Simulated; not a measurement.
# Zn8Ag4Au4, revPBE: a self-consistent calculation at fixed positions

Program: an electronic-structure code (development build), plane waves with its own PAW datasets. The cell is a slab in vacuum. It was generated, and needn't be a real material.

## Input

Lengths are in Å, energies in eV and positions fractional. Keys for the starting density, mixing and convergence are left out.

```yaml
crystal:
  lattice:
    - [4.35501, 0.0, 0.0]
    - [-2.146004, -3.941311, 0.0]
    - [0.0, 0.0, 26.32569]
  atoms:
    - { symbol: Zn, position: [0.53871, 0.559366, 0.11837] }
    - { symbol: Zn, position: [0.258746, 0.931653, 0.270566] }
    - { symbol: Zn, position: [0.935733, 0.237206, 0.388748] }
    - { symbol: Zn, position: [0.567346, 0.62583, 0.527434] }
    - { symbol: Zn, position: [0.093902, 0.971815, 0.053231] }
    - { symbol: Zn, position: [0.815699, 0.16985, 0.190886] }
    - { symbol: Zn, position: [0.475461, 0.612668, 0.329971] }
    - { symbol: Zn, position: [0.188784, 0.905715, 0.466519] }
    - { symbol: Ag, position: [0.855255, 0.221705, 0.08614] }
    - { symbol: Ag, position: [0.504189, 0.506919, 0.224675] }
    - { symbol: Ag, position: [0.113677, 0.841295, 0.368899] }
    - { symbol: Ag, position: [0.831205, 0.17956, 0.502155] }
    - { symbol: Au, position: [0.393476, 0.479666, 0.02053] }
    - { symbol: Au, position: [0.174035, 0.888901, 0.166826] }
    - { symbol: Au, position: [0.851824, 0.158118, 0.287298] }
    - { symbol: Au, position: [0.507395, 0.517904, 0.438144] }
kpoints:
  mp_grid: { grid: [5, 5, 1], shift: [0.0, 0.5, 0.0] }
magnetization:
  spin_polarized: false
scf:
  occupations: { method: fermi_dirac }
  lower_state_search: "off"
hamiltonian:
  pseudopotentials: { kind: paw }
  xc: revpbe
basis:
  ecutwfc: 420
```

## Result

- Free energy: -109600.6603 eV per cell, -6850.0413 eV per atom (its zero depends on the PAW datasets)
- Energy extrapolated to zero smearing: -109600.5735 eV per cell
- Valence electrons: 248
- k-points at the start of the run: 13
- Spin: not polarised

Electrons near each atom are the smooth valence density's integral over a sphere (radii in Å: Zn 1.40, Ag 1.40, Au 1.40). The spheres may overlap, only waves up to 11 Å⁻¹ are summed, and the values aren't ionic charges.

| Atom | Electrons |
|---|---|
| Zn 1 | 11.26 |
| Zn 2 | 11.66 |
| Zn 3 | 11.51 |
| Zn 4 | 11.37 |
| Zn 5 | 12.05 |
| Zn 6 | 11.51 |
| Zn 7 | 11.47 |
| Zn 8 | 11.36 |
| Ag 9 | 18.41 |
| Ag 10 | 18.16 |
| Ag 11 | 18.38 |
| Ag 12 | 18.21 |
| Au 13 | 17.92 |
| Au 14 | 17.92 |
| Au 15 | 18.12 |
| Au 16 | 18.01 |

Long-wave Fourier components of the smooth valence density, as its integral over the cell times exp(-iG·r), in electrons:

| h k l | d, Å | Re | Im |
|---|---|---|---|
| 0 0 1 | 26.326 | -21.7 | -140 |
| 0 0 2 | 13.163 | 21.1 | -5.20 |
| 0 0 3 | 8.775 | -18.7 | -35.1 |
| 0 0 4 | 6.581 | 24.1 | -9.90 |
| 0 0 5 | 5.265 | -12.8 | -19.9 |
| 0 0 6 | 4.388 | 12.9 | -19.0 |
| 0 1 0 | 3.941 | 1.36 | -8.38 |
| 0 1 1 | 3.898 | -7.08 | -19.6 |
| 0 1 -1 | 3.898 | -2.04 | -1.25 |
| 1 0 0 | 3.825 | -1.27 | -0.51 |
| 1 -1 0 | 3.799 | 28.2 | 20.2 |
| 1 0 1 | 3.785 | -5.37 | -14.6 |
| 1 0 -1 | 3.785 | 3.50 | -6.39 |
| 0 1 2 | 3.776 | -26.2 | -5.87 |

This state isn't known to be the ground state.
